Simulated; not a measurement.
# Na2TeC2, r2SCAN: a self-consistent calculation at fixed positions

Program: an electronic-structure code (development build), plane waves with its own PAW datasets. The cell is disordered. It was generated, and needn't be a real material.

## Input

Lengths are in Å, energies in eV and positions fractional. Keys for the starting density, mixing and convergence are left out.

```yaml
crystal:
  lattice:
    - [4.939157, -0.169639, -0.042467]
    - [0.481785, 4.132118, 0.110414]
    - [0.495569, -0.188758, 5.10566]
  atoms:
    - { symbol: Na, position: [0.970047, 0.262473, 0.427975] }
    - { symbol: Na, position: [0.727812, 0.86004, 0.997989] }
    - { symbol: Te, position: [0.439242, 0.403391, 0.717892] }
    - { symbol: C, position: [0.019606, 0.322943, 0.927704] }
    - { symbol: C, position: [0.432337, 0.461061, 0.246712] }
kpoints:
  mp_grid: { grid: [4, 4, 4], shift: [0.5, 0.0, 0.5] }
magnetization:
  spin_polarized: false
scf:
  occupations: { method: gaussian, width: 0.2347 }
  lower_state_search: "off"
hamiltonian:
  pseudopotentials: { kind: paw }
  xc: r2scan
basis:
  ecutwfc: 500
```

## Result

- Free energy: -10467.2357 eV per cell, -2093.4471 eV per atom (its zero depends on the PAW datasets)
- Energy extrapolated to zero smearing: -10467.1910 eV per cell
- Valence electrons: 42
- k-points at the start of the run: 32
- Spin: not polarised

Electrons near each atom are the smooth valence density's integral over a sphere (radii in Å: Na 1.40, Te 1.40, C 1.06). The spheres may overlap, only waves up to 11 Å⁻¹ are summed, and the values aren't ionic charges.

| Atom | Electrons |
|---|---|
| Na 1 | 8.35 |
| Na 2 | 8.37 |
| Te 3 | 14.06 |
| C 4 | 3.25 |
| C 5 | 3.18 |

Long-wave Fourier components of the smooth valence density, as its integral over the cell times exp(-iG·r), in electrons:

| h k l | d, Å | Re | Im |
|---|---|---|---|
| 0 0 1 | 5.113 | 1.40 | 7.45 |
| 1 0 0 | 4.906 | -5.02 | 2.59 |
| 0 1 0 | 4.148 | -9.76 | -11.8 |
| 1 0 1 | 3.709 | 0.70 | -2.81 |
| 1 0 -1 | 3.392 | -6.06 | 15.1 |
| 1 1 0 | 3.303 | 1.03 | 4.47 |
| 0 1 -1 | 3.231 | 2.64 | 16.4 |
| 0 1 1 | 3.211 | 8.26 | 4.87 |
| 1 -1 0 | 3.047 | 13.3 | 11.9 |
| 1 1 1 | 2.847 | -16.2 | 8.45 |
| 1 1 -1 | 2.707 | 0.01 | 3.87 |
| 1 -1 1 | 2.690 | 7.68 | 7.82 |
| 0 0 2 | 2.556 | 1.91 | 3.13 |
| 1 -1 -1 | 2.551 | -0.28 | -5.39 |

This state isn't known to be the ground state.
